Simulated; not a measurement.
# DyO6C3H3, r2SCAN: a self-consistent calculation at fixed positions

Program: an electronic-structure code (development build), plane waves with its own PAW datasets. The cell is strained, with displaced atoms. It was generated, and needn't be a real material.

## Input

Lengths are in Å, energies in eV and positions fractional. Keys for the starting density, mixing and convergence are left out.

```yaml
crystal:
  lattice:
    - [5.068917, 3.010135, 1.295332]
    - [-5.046789, 3.049176, 1.119282]
    - [0.044874, -6.178938, 1.479498]
  atoms:
    - { symbol: Dy, position: [0.0703, 0.075206, 0.073827] }
    - { symbol: O, position: [0.180081, 0.17627, 0.784013] }
    - { symbol: O, position: [0.785639, 0.182807, 0.18133] }
    - { symbol: O, position: [0.175888, 0.788738, 0.17572] }
    - { symbol: O, position: [0.485812, 0.478667, 0.726836] }
    - { symbol: O, position: [0.72924, 0.48099, 0.477376] }
    - { symbol: O, position: [0.479707, 0.726632, 0.473962] }
    - { symbol: C, position: [0.448712, 0.446218, 0.9118] }
    - { symbol: C, position: [0.913453, 0.450385, 0.449685] }
    - { symbol: C, position: [0.44877, 0.910815, 0.451886] }
    - { symbol: H, position: [0.690357, 0.692074, 0.214051] }
    - { symbol: H, position: [0.222792, 0.701644, 0.697532] }
    - { symbol: H, position: [0.692944, 0.214926, 0.694201] }
kpoints:
  mp_grid: { grid: [5, 5, 5], shift: [0.5, 0.0, 0.0] }
magnetization:
  spin_polarized: false
scf:
  occupations: { method: gaussian, width: 0.021 }
  lower_state_search: standard
hamiltonian:
  pseudopotentials: { kind: paw }
  xc: r2scan
basis:
  ecutwfc: 500
```

## Result

- Free energy: -14830.4775 eV per cell, -1140.8060 eV per atom (its zero depends on the PAW datasets)
- Energy extrapolated to zero smearing: -14830.4698 eV per cell
- Valence electrons: 71
- k-points at the start of the run: 63
- Spin: not polarised

Electrons near each atom are the smooth valence density's integral over a sphere (radii in Å: Dy 1.40, O 0.95, C 1.06, H 0.66). The spheres may overlap, only waves up to 11 Å⁻¹ are summed, and the values aren't ionic charges.

| Atom | Electrons |
|---|---|
| Dy 1 | 17.71 |
| O 2 | 6.09 |
| O 3 | 6.11 |
| O 4 | 5.94 |
| O 5 | 5.88 |
| O 6 | 6.01 |
| O 7 | 6.03 |
| C 8 | 5.49 |
| C 9 | 5.83 |
| C 10 | 5.49 |
| H 11 | 0.87 |
| H 12 | 0.87 |
| H 13 | 0.92 |

Long-wave Fourier components of the smooth valence density, as its integral over the cell times exp(-iG·r), in electrons:

| h k l | d, Å | Re | Im |
|---|---|---|---|
| 0 1 -1 | 5.256 | 15.3 | -0.27 |
| 1 0 -1 | 5.228 | 15.2 | 0.28 |
| 1 -1 0 | 5.056 | 15.2 | -0.21 |
| 0 0 1 | 3.660 | 4.51 | -6.53 |
| 1 0 0 | 3.560 | 4.63 | -5.81 |
| 0 1 0 | 3.486 | 4.38 | -6.34 |
| 1 1 -2 | 3.065 | -1.15 | 0.09 |
| 1 -1 1 | 3.015 | 15.1 | 9.90 |
| 1 -2 1 | 2.961 | -1.27 | 0.10 |
| 2 -1 -1 | 2.946 | -0.04 | 1.08 |
| 1 -1 -1 | 2.917 | 13.9 | -9.31 |
| 1 1 -1 | 2.884 | 14.5 | 9.67 |
| 0 1 -2 | 2.678 | 4.53 | 15.0 |
| 1 0 -2 | 2.639 | 4.52 | 14.6 |

This state isn't known to be the ground state.
